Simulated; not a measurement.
# Rb2B2H8, r2SCAN: a self-consistent calculation at fixed positions

Program: an electronic-structure code (development build), plane waves with its own PAW datasets. The cell is strained, with displaced atoms. It was generated, and needn't be a real material.

## Input

Lengths are in Å, energies in eV and positions fractional. Keys for the starting density, mixing and convergence are left out.

```yaml
crystal:
  lattice:
    - [2.692117, 2.296717, 3.904897]
    - [2.822183, -2.572898, 0.092053]
    - [2.539549, 2.417603, -3.879537]
  atoms:
    - { symbol: Rb, position: [0.012693, 0.958673, 0.033416] }
    - { symbol: Rb, position: [0.529672, 0.001095, 0.506469] }
    - { symbol: B, position: [0.995651, 0.537507, 0.454388] }
    - { symbol: B, position: [0.478389, 0.497208, 0.008684] }
    - { symbol: H, position: [0.421648, 0.29093, 0.087499] }
    - { symbol: H, position: [0.92203, 0.269986, 0.586216] }
    - { symbol: H, position: [0.437002, 0.728827, 0.098744] }
    - { symbol: H, position: [0.916313, 0.748241, 0.58943] }
    - { symbol: H, position: [0.484539, 0.506008, 0.806624] }
    - { symbol: H, position: [0.963386, 0.533678, 0.291561] }
    - { symbol: H, position: [0.205805, 0.501144, 0.530235] }
    - { symbol: H, position: [0.72225, 0.505952, 0.084314] }
kpoints:
  mp_grid: { grid: [4, 5, 4], shift: [0.5, 0.5, 0.0] }
magnetization:
  spin_polarized: false
scf:
  occupations: { method: fermi_dirac }
  lower_state_search: "off"
hamiltonian:
  pseudopotentials: { kind: paw }
  xc: r2scan
basis:
  ecutwfc: 500
```

## Result

- Free energy: -6994.1078 eV per cell, -582.8423 eV per atom (its zero depends on the PAW datasets)
- Energy extrapolated to zero smearing: -6994.1078 eV per cell
- Valence electrons: 32
- k-points at the start of the run: 40
- Spin: not polarised

Electrons near each atom are the smooth valence density's integral over a sphere (radii in Å: Rb 1.40, B 1.15, H 0.66). The spheres may overlap, only waves up to 11 Å⁻¹ are summed, and the values aren't ionic charges.

| Atom | Electrons |
|---|---|
| Rb 1 | 7.58 |
| Rb 2 | 7.57 |
| B 3 | 4.17 |
| B 4 | 4.29 |
| H 5 | 1.02 |
| H 6 | 0.74 |
| H 7 | 0.97 |
| H 8 | 0.86 |
| H 9 | 0.93 |
| H 10 | 1.17 |
| H 11 | 0.87 |
| H 12 | 0.76 |

Long-wave Fourier components of the smooth valence density, as its integral over the cell times exp(-iG·r), in electrons:

| h k l | d, Å | Re | Im |
|---|---|---|---|
| 1 0 0 | 5.214 | 0.13 | 0.68 |
| 0 0 1 | 5.199 | -0.12 | -2.30 |
| 1 0 -1 | 3.889 | 3.45 | 0.05 |
| 0 1 0 | 3.797 | 2.84 | 2.02 |
| 1 0 1 | 3.504 | 2.77 | -2.98 |
| 1 1 0 | 3.236 | 0.08 | 2.34 |
| 0 1 1 | 3.127 | 0.01 | 0.90 |
| 0 1 -1 | 3.009 | -0.98 | 0.49 |
| 1 -1 0 | 2.926 | 0.10 | -0.93 |
| 1 1 -1 | 2.785 | 11.2 | -1.71 |
| 1 1 1 | 2.711 | 10.3 | -0.77 |
| 1 -1 -1 | 2.653 | 11.0 | -2.68 |
| 2 0 0 | 2.607 | 10.4 | 0.66 |
| 0 0 2 | 2.599 | 9.66 | -3.55 |

This state isn't known to be the ground state.
